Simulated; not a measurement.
# F3KMn, r2SCAN with spin-orbit coupling: a self-consistent calculation at fixed positions

Program: an electronic-structure code (development build), plane waves with its own PAW datasets. The cell matches entry 2102560 of the Crystallography Open Database, at 1.016 times its volume per atom.

## Input

Lengths are in Å, energies in eV and positions fractional. Keys for the starting density, mixing and convergence are left out.

```yaml
crystal:
  lattice:
    - [4.206636, 0.0, 0.0]
    - [0.0, 4.206636, 0.0]
    - [0.0, 0.0, 4.206636]
  atoms:
    - { symbol: F, position: [0.5, 0.0, 0.0] }
    - { symbol: F, position: [0.0, 0.5, 0.0] }
    - { symbol: F, position: [0.0, 0.0, 0.5] }
    - { symbol: K, position: [0.5, 0.5, 0.5] }
    - { symbol: Mn, position: [0.0, 0.0, 0.0], spin: 4.5, spin_axis: [0.0, 0.0, 1.0] }
kpoints:
  mp_grid: { grid: [4, 4, 4], shift: [0.0, 0.0, 0.0] }
magnetization:
  noncollinear: true
  spin_orbit: true
scf:
  occupations: { method: fermi_dirac }
hamiltonian:
  pseudopotentials: { kind: paw_fr }
  xc: r2scan
basis:
  ecutwfc: 500
```

## Result

- Free energy: -7880.2377 eV per cell, -1576.0475 eV per atom (its zero depends on the PAW datasets)
- Energy extrapolated to zero smearing: -7880.2377 eV per cell
- Valence electrons: 45
- k-points at the start of the run: 18
- Spin: spinor wavefunctions
- Total spin moment of the cell: about (0.0, 0.0, 5.0) μB

Electrons near each atom are the smooth valence density's integral over a sphere (radii in Å: F 0.96, K 1.40, Mn 1.40). The spheres may overlap, only waves up to 11 Å⁻¹ are summed, and the values aren't ionic charges. The spin moments are the program's own, under a smooth weight round each atom that overlaps its neighbours', so an atom can show some of a neighbour's spin and they needn't add up to the total.

| Atom | Electrons | Spin moment (x, y, z), μB |
|---|---|---|
| F 1 | 6.75 | 0.00, 0.00, 0.31 |
| F 2 | 6.75 | 0.00, 0.00, 0.31 |
| F 3 | 6.75 | 0.00, 0.00, 0.31 |
| K 4 | 7.80 | 0.00, 0.00, 0.00 |
| Mn 5 | 14.17 | 0.00, 0.00, 4.35 |

Long-wave Fourier components of the smooth valence density, as its integral over the cell times exp(-iG·r), in electrons:

| h k l | d, Å | Re | Im |
|---|---|---|---|
| 0 0 1 | 4.207 | 11.9 | 0.00 |
| 0 1 0 | 4.207 | 11.9 | 0.00 |
| 1 0 0 | 4.207 | 11.9 | 0.00 |
| 0 1 1 | 2.974 | 9.76 | 0.00 |
| 0 1 -1 | 2.974 | 9.76 | 0.00 |
| 1 0 1 | 2.974 | 9.76 | 0.00 |
| 1 0 -1 | 2.974 | 9.76 | 0.00 |
| 1 1 0 | 2.974 | 9.76 | 0.00 |
| 1 -1 0 | 2.974 | 9.76 | 0.00 |
| 1 1 1 | 2.429 | -9.44 | 0.00 |
| 1 1 -1 | 2.429 | -9.44 | 0.00 |
| 1 -1 1 | 2.429 | -9.44 | 0.00 |
| 1 -1 -1 | 2.429 | -9.44 | 0.00 |
| 0 0 2 | 2.103 | 24.0 | 0.00 |

This state isn't known to be the ground state.
